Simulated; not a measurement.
# SrSe, r2SCAN: a self-consistent calculation at fixed positions

Program: an electronic-structure code (development build), plane waves with its own PAW datasets. The cell matches entry 9008729 of the Crystallography Open Database, at 1.028 times its volume per atom.

## Input

Lengths are in Å, energies in eV and positions fractional. Keys for the starting density, mixing and convergence are left out.

```yaml
crystal:
  lattice:
    - [0.0, 3.143314, 3.143314]
    - [3.143314, 0.0, 3.143314]
    - [3.143314, 3.143314, 0.0]
  atoms:
    - { symbol: Sr, position: [0.0, 0.0, 0.0] }
    - { symbol: Se, position: [0.5, 0.5, 0.5] }
kpoints:
  mp_grid: { grid: [5, 5, 5], shift: [0.0, 0.0, 0.0] }
magnetization:
  spin_polarized: false
scf:
  occupations: { method: fermi_dirac }
  lower_state_search: "off"
hamiltonian:
  pseudopotentials: { kind: paw }
  xc: r2scan
basis:
  ecutwfc: 500
```

## Result

- Free energy: -9037.9984 eV per cell, -4518.9992 eV per atom (its zero depends on the PAW datasets)
- Energy extrapolated to zero smearing: -9037.9984 eV per cell
- Valence electrons: 26
- k-points at the start of the run: 10
- Spin: not polarised

Electrons near each atom are the smooth valence density's integral over a sphere (radii in Å: Sr 1.40, Se 1.40). The spheres may overlap, only waves up to 11 Å⁻¹ are summed, and the values aren't ionic charges.

| Atom | Electrons |
|---|---|
| Sr 1 | 8.05 |
| Se 2 | 15.14 |

Long-wave Fourier components of the smooth valence density, as its integral over the cell times exp(-iG·r), in electrons:

| h k l | d, Å | Re | Im |
|---|---|---|---|
| 0 0 1 | 3.630 | -6.67 | 0.00 |
| 0 1 0 | 3.630 | -6.67 | 0.00 |
| 1 0 0 | 3.630 | -6.67 | 0.00 |
| 1 1 1 | 3.630 | -6.67 | 0.00 |
| 0 1 1 | 3.143 | 16.2 | 0.00 |
| 1 0 1 | 3.143 | 16.2 | 0.00 |
| 1 1 0 | 3.143 | 16.2 | 0.00 |
| 0 1 -1 | 2.223 | 11.5 | 0.00 |
| 1 0 -1 | 2.223 | 11.5 | 0.00 |
| 1 1 2 | 2.223 | 11.5 | 0.00 |
| 1 2 1 | 2.223 | 11.5 | 0.00 |
| 1 -1 0 | 2.223 | 11.5 | 0.00 |
| 2 1 1 | 2.223 | 11.5 | 0.00 |
| 0 1 2 | 1.895 | -5.24 | 0.00 |

This state isn't known to be the ground state.
